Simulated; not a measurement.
# EuP2Mn2, PBE: a self-consistent calculation at fixed positions

Program: an electronic-structure code (development build), plane waves with its own PAW datasets. The cell is strained, with displaced atoms. It was generated, and needn't be a real material.

## Input

Lengths are in Å, energies in eV and positions fractional. Keys for the starting density, mixing and convergence are left out.

```yaml
crystal:
  lattice:
    - [2.049099, 3.609746, 0.015286]
    - [-2.126959, 3.654698, 0.040583]
    - [-0.042949, 0.054764, 6.869442]
  atoms:
    - { symbol: Eu, position: [0.997878, 0.9985, 0.038972] }
    - { symbol: P, position: [0.352193, 0.258554, 0.23714] }
    - { symbol: P, position: [0.75692, 0.631034, 0.751553] }
    - { symbol: Mn, position: [0.290911, 0.409866, 0.643893] }
    - { symbol: Mn, position: [0.640675, 0.689593, 0.392228] }
kpoints:
  mp_grid: { grid: [5, 5, 3], shift: [0.0, 0.5, 0.5] }
magnetization:
  spin_polarized: false
scf:
  occupations: { method: fermi_dirac }
  lower_state_search: "off"
hamiltonian:
  pseudopotentials: { kind: paw }
  xc: pbe
basis:
  ecutwfc: 420
```

## Result

- Free energy: -18068.9013 eV per cell, -3613.7803 eV per atom (its zero depends on the PAW datasets)
- Energy extrapolated to zero smearing: -18068.3633 eV per cell
- Valence electrons: 57
- k-points at the start of the run: 38
- Spin: not polarised

Electrons near each atom are the smooth valence density's integral over a sphere (radii in Å: Eu 1.40, P 1.39, Mn 1.40). The spheres may overlap, only waves up to 11 Å⁻¹ are summed, and the values aren't ionic charges.

| Atom | Electrons |
|---|---|
| Eu 1 | 14.78 |
| P 2 | 4.60 |
| P 3 | 4.74 |
| Mn 4 | 14.40 |
| Mn 5 | 14.23 |

Long-wave Fourier components of the smooth valence density, as its integral over the cell times exp(-iG·r), in electrons:

| h k l | d, Å | Re | Im |
|---|---|---|---|
| 0 0 1 | 6.868 | -4.55 | -1.40 |
| 0 1 0 | 3.653 | -4.62 | 3.96 |
| 1 1 0 | 3.631 | -1.79 | 1.14 |
| 1 0 0 | 3.587 | -0.38 | -1.62 |
| 0 0 2 | 3.434 | 4.62 | -5.39 |
| 0 1 1 | 3.250 | 26.0 | -13.0 |
| 1 1 1 | 3.231 | 4.46 | -0.44 |
| 0 1 -1 | 3.201 | 11.2 | 4.13 |
| 1 1 -1 | 3.190 | 27.0 | 3.12 |
| 1 0 -1 | 3.183 | 6.76 | -1.09 |
| 1 0 1 | 3.176 | 26.4 | 1.03 |
| 0 1 2 | 2.526 | -4.26 | 3.81 |
| 1 1 2 | 2.515 | 25.0 | -8.85 |
| 1 0 -2 | 2.484 | 22.3 | 10.5 |

This state isn't known to be the ground state.
